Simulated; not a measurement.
# O2PdCs2, r2SCAN: a self-consistent calculation at fixed positions

Program: an electronic-structure code (development build), plane waves with its own PAW datasets. The cell is a known structure type with other elements put in, at an estimated volume. It was generated, and needn't be a real material.

## Input

Lengths are in Å, energies in eV and positions fractional. Keys for the starting density, mixing and convergence are left out.

```yaml
crystal:
  lattice:
    - [0.0, 4.172016, 0.0]
    - [4.172016, 0.0, 0.0]
    - [2.086008, 2.086008, -6.958155]
  atoms:
    - { symbol: O, position: [0.136, 0.136, 0.728] }
    - { symbol: O, position: [0.864, 0.864, 0.272] }
    - { symbol: Pd, position: [0.0, 0.0, 0.0] }
    - { symbol: Cs, position: [0.343, 0.343, 0.314] }
    - { symbol: Cs, position: [0.657, 0.657, 0.686] }
kpoints:
  mp_grid: { grid: [5, 5, 3], shift: [0.5, 0.5, 0.0] }
magnetization:
  spin_polarized: false
scf:
  occupations: { method: fermi_dirac }
  lower_state_search: "off"
hamiltonian:
  pseudopotentials: { kind: paw }
  xc: r2scan
basis:
  ecutwfc: 500
```

## Result

- Free energy: -19493.8434 eV per cell, -3898.7687 eV per atom (its zero depends on the PAW datasets)
- Energy extrapolated to zero smearing: -19493.7236 eV per cell
- Valence electrons: 48
- k-points at the start of the run: 24
- Spin: not polarised

Electrons near each atom are the smooth valence density's integral over a sphere (radii in Å: O 0.95, Pd 1.40, Cs 1.40). The spheres may overlap, only waves up to 11 Å⁻¹ are summed, and the values aren't ionic charges.

| Atom | Electrons |
|---|---|
| O 1 | 5.59 |
| O 2 | 5.59 |
| Pd 3 | 17.55 |
| Cs 4 | 6.72 |
| Cs 5 | 6.72 |

Long-wave Fourier components of the smooth valence density, as its integral over the cell times exp(-iG·r), in electrons:

| h k l | d, Å | Re | Im |
|---|---|---|---|
| 0 0 1 | 6.958 | 9.29 | 0.00 |
| 0 1 0 | 3.996 | 15.5 | 0.00 |
| 0 1 1 | 3.996 | 15.5 | 0.00 |
| 1 0 0 | 3.996 | 15.5 | 0.00 |
| 1 0 1 | 3.996 | 15.5 | 0.00 |
| 0 0 2 | 3.479 | -1.95 | 0.00 |
| 0 1 2 | 3.102 | 10.4 | 0.00 |
| 0 1 -1 | 3.102 | 10.4 | 0.00 |
| 1 0 2 | 3.102 | 10.4 | 0.00 |
| 1 0 -1 | 3.102 | 10.4 | 0.00 |
| 1 1 1 | 2.950 | 26.0 | 0.00 |
| 1 -1 0 | 2.950 | 26.0 | 0.00 |
| 1 1 0 | 2.716 | 7.47 | 0.00 |
| 1 1 2 | 2.716 | 7.47 | 0.00 |

This state isn't known to be the ground state.
